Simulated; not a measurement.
# CK2, r2SCAN: a self-consistent calculation at fixed positions

Program: an electronic-structure code (development build), plane waves with its own PAW datasets. The cell is a known structure type with other elements put in, then strained and with its atoms displaced. It was generated, and needn't be a real material.

## Input

Lengths are in Å, energies in eV and positions fractional. Keys for the starting density, mixing and convergence are left out.

```yaml
crystal:
  lattice:
    - [0.021102, 3.324918, 3.286367]
    - [3.338639, -0.032131, 3.3396]
    - [3.351622, 3.391134, -0.045114]
  atoms:
    - { symbol: C, position: [0.032306, 0.969773, 0.980049] }
    - { symbol: K, position: [0.254253, 0.267979, 0.230844] }
    - { symbol: K, position: [0.785578, 0.710956, 0.713547] }
kpoints:
  mp_grid: { grid: [5, 5, 5], shift: [0.5, 0.5, 0.5] }
magnetization:
  spin_polarized: false
scf:
  occupations: { method: fermi_dirac }
  lower_state_search: "off"
hamiltonian:
  pseudopotentials: { kind: paw }
  xc: r2scan
basis:
  ecutwfc: 500
```

## Result

- Free energy: -3331.7478 eV per cell, -1110.5826 eV per atom (its zero depends on the PAW datasets)
- Energy extrapolated to zero smearing: -3331.6421 eV per cell
- Valence electrons: 22
- k-points at the start of the run: 63
- Spin: not polarised

Electrons near each atom are the smooth valence density's integral over a sphere (radii in Å: C 1.06, K 1.40). The spheres may overlap, only waves up to 11 Å⁻¹ are summed, and the values aren't ionic charges.

| Atom | Electrons |
|---|---|
| C 1 | 3.26 |
| K 2 | 7.92 |
| K 3 | 7.92 |

Long-wave Fourier components of the smooth valence density, as its integral over the cell times exp(-iG·r), in electrons:

| h k l | d, Å | Re | Im |
|---|---|---|---|
| 0 0 1 | 3.913 | 2.44 | 0.27 |
| 0 1 0 | 3.893 | 0.90 | 0.45 |
| 1 1 1 | 3.844 | 4.68 | 0.53 |
| 1 0 0 | 3.812 | 4.17 | -0.77 |
| 1 0 1 | 3.373 | -8.43 | -0.75 |
| 1 1 0 | 3.334 | -8.33 | 0.61 |
| 0 1 1 | 3.334 | -7.90 | -1.74 |
| 0 1 -1 | 2.407 | 9.41 | -0.74 |
| 1 1 2 | 2.384 | 8.86 | 2.56 |
| 1 2 1 | 2.361 | 8.68 | 1.79 |
| 1 -1 0 | 2.359 | 8.69 | -2.01 |
| 1 0 -1 | 2.355 | 8.70 | -2.73 |
| 2 1 1 | 2.337 | 9.10 | -0.21 |
| 1 0 2 | 2.051 | 1.15 | 0.06 |

This state isn't known to be the ground state.
